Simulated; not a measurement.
# O6Co2Nd2, PBE: a self-consistent calculation at fixed positions

Program: an electronic-structure code (development build), plane waves with its own PAW datasets. The cell matches entry 4124854 of the Crystallography Open Database, at 0.981 times its volume per atom.

## Input

Lengths are in Å, energies in eV and positions fractional. Keys for the starting density, mixing and convergence are left out.

```yaml
crystal:
  lattice:
    - [3.74556256, 3.74556256, 0.0]
    - [0.0, 3.74556256, 3.74556256]
    - [3.74556256, 0.0, 3.74556256]
  atoms:
    - { symbol: O, position: [0.0, 0.5, 0.5], spin: 0.0 }
    - { symbol: O, position: [0.5, 0.0, 0.0], spin: 0.0 }
    - { symbol: O, position: [0.0, 0.5, 0.0], spin: 0.0 }
    - { symbol: O, position: [0.5, 0.0, 0.5], spin: 0.0 }
    - { symbol: O, position: [0.0, 0.0, 0.5], spin: 0.0 }
    - { symbol: O, position: [0.5, 0.5, 0.0], spin: 0.0 }
    - { symbol: Co, position: [0.25, 0.25, 0.25], spin: 3.0 }
    - { symbol: Co, position: [0.75, 0.75, 0.75], spin: -3.0 }
    - { symbol: Nd, position: [0.0, 0.0, 0.0], spin: 3.0 }
    - { symbol: Nd, position: [0.5, 0.5, 0.5], spin: -3.0 }
kpoints:
  mp_grid: { grid: [4, 4, 4], shift: [0.0, 0.0, 0.0] }
magnetization:
  spin_polarized: true
scf:
  occupations: { method: fermi_dirac }
hamiltonian:
  pseudopotentials: { kind: paw }
  xc: pbe
basis:
  ecutwfc: 420
```

## Result

- Free energy: -28324.9018 eV per cell, -2832.4902 eV per atom (its zero depends on the PAW datasets)
- Energy extrapolated to zero smearing: -28324.7411 eV per cell
- Valence electrons: 98
- k-points at the start of the run: 36 (the crystal's symmetry wasn't imposed)
- Spin: collinear
- Total spin moment of the cell: about -3.4 μB

Electrons near each atom are the smooth valence density's integral over a sphere (radii in Å: O 0.95, Co 1.39, Nd 1.40). The spheres may overlap, only waves up to 11 Å⁻¹ are summed, and the values aren't ionic charges. The spin moments are the program's own, from other spheres that don't overlap.

| Atom | Electrons | Spin moment, μB |
|---|---|---|
| O 1 | 5.74 | 0.07 |
| O 2 | 5.74 | 0.07 |
| O 3 | 5.73 | 0.07 |
| O 4 | 5.73 | 0.07 |
| O 5 | 5.73 | 0.07 |
| O 6 | 5.73 | 0.07 |
| Co 7 | 18.30 | 1.11 |
| Co 8 | 18.30 | 1.11 |
| Nd 9 | 11.49 | -3.01 |
| Nd 10 | 11.49 | -3.01 |

Long-wave Fourier components of the smooth valence density, as the integral over the cell of the density times exp(-iG·r), in electrons:

| h k l | d, Å | Re | Im |
|---|---|---|---|
| 0 1 1 | 3.746 | -20.8 | 0.00 |
| 1 0 1 | 3.746 | -20.8 | 0.00 |
| 1 1 0 | 3.746 | -20.8 | 0.00 |
| 0 1 -1 | 2.648 | 26.1 | 0.00 |
| 1 0 -1 | 2.648 | 26.1 | 0.00 |
| 1 1 2 | 2.648 | 26.1 | 0.00 |
| 1 -1 0 | 2.648 | 26.1 | 0.00 |
| 1 2 1 | 2.648 | 26.1 | 0.00 |
| 2 1 1 | 2.648 | 26.1 | 0.00 |
| 0 0 2 | 2.163 | 7.42 | 0.00 |
| 0 2 0 | 2.163 | 7.41 | 0.00 |
| 2 0 0 | 2.163 | 7.42 | 0.00 |
| 2 2 2 | 2.163 | 7.42 | 0.00 |
| 0 2 2 | 1.873 | 39.6 | 0.00 |

This state isn't known to be the ground state. An open f shell has many self-consistent states, and a run often ends in a higher one.
